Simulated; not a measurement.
# P2V2Se6, a composed functional: a self-consistent calculation at fixed positions

Program: an electronic-structure code (development build), plane waves with its own PAW datasets. The cell is a known structure type with other elements put in, at an estimated volume. It was generated, and needn't be a real material.

## Input

Lengths are in Å, energies in eV and positions fractional. Keys for the starting density, mixing and convergence are left out.

```yaml
crystal:
  lattice:
    - [6.335966, 0.0, 0.0]
    - [-3.167983, 1.829036, 6.674761]
    - [3.167983, -5.487108, 0.0]
  atoms:
    - { symbol: P, position: [0.5569, 0.6707, 0.5569] }
    - { symbol: V, position: [0.8313, 0.4939, 0.8313], spin: 2.0 }
    - { symbol: V, position: [0.1658, 0.4974, 0.1658], spin: 2.0 }
    - { symbol: Se, position: [0.5697, 0.7438, 0.9418] }
    - { symbol: Se, position: [0.9418, 0.7438, 0.2323] }
    - { symbol: Se, position: [0.2323, 0.7438, 0.5697] }
    - { symbol: P, position: [0.4437, 0.3311, 0.4437] }
    - { symbol: Se, position: [0.4115, 0.24, 0.083] }
    - { symbol: Se, position: [0.083, 0.24, 0.7455] }
    - { symbol: Se, position: [0.7455, 0.24, 0.4115] }
kpoints:
  mp_grid: { grid: [4, 3, 4], shift: [0.0, 0.0, 0.0] }
magnetization:
  spin_polarized: true
scf:
  occupations: { method: fermi_dirac, width: 0.0383 }
hamiltonian:
  pseudopotentials: { kind: paw }
  xc: { exchange: r2scan, correlation: pbe }
basis:
  ecutwfc: 500
```

## Result

- Free energy: -40223.8804 eV per cell, -4022.3880 eV per atom (its zero depends on the PAW datasets)
- Energy extrapolated to zero smearing: -40223.8804 eV per cell
- Valence electrons: 132
- k-points at the start of the run: 26
- Spin: collinear
- Total spin moment of the cell: about 0.0 μB

Electrons near each atom are the smooth valence density's integral over a sphere (radii in Å: P 1.39, V 1.40, Se 1.40). The spheres may overlap, only waves up to 11 Å⁻¹ are summed, and the values aren't ionic charges. The spin moments are the program's own, from other spheres that don't overlap.

| Atom | Electrons | Spin moment, μB |
|---|---|---|
| P 1 | 4.74 | -0.01 |
| V 2 | 11.84 | 2.44 |
| V 3 | 11.97 | -2.34 |
| Se 4 | 15.09 | 0.00 |
| Se 5 | 15.09 | 0.00 |
| Se 6 | 15.09 | 0.00 |
| P 7 | 5.10 | 0.00 |
| Se 8 | 15.17 | 0.00 |
| Se 9 | 15.17 | 0.00 |
| Se 10 | 15.17 | 0.00 |

Long-wave Fourier components of the smooth valence density, as its integral over the cell times exp(-iG·r), in electrons:

| h k l | d, Å | Re | Im |
|---|---|---|---|
| 0 1 0 | 6.675 | -26.0 | -0.58 |
| 0 0 1 | 5.292 | 6.27 | -3.23 |
| 1 0 0 | 5.292 | 6.27 | -3.23 |
| 1 -1 1 | 5.292 | 6.27 | 3.23 |
| 0 1 -1 | 4.812 | -8.51 | 1.73 |
| 1 0 1 | 4.812 | -8.51 | 1.73 |
| 1 -1 0 | 4.812 | -8.51 | -1.73 |
| 1 1 0 | 3.698 | -6.26 | 1.61 |
| 0 1 1 | 3.698 | -6.26 | 1.61 |
| 1 -2 1 | 3.698 | -6.26 | -1.61 |
| 0 2 0 | 3.337 | -53.1 | -6.07 |
| 0 2 -1 | 3.235 | 8.55 | -2.39 |
| 1 1 1 | 3.235 | 8.55 | -2.39 |
| 1 -2 0 | 3.235 | 8.55 | 2.39 |

This state isn't known to be the ground state.
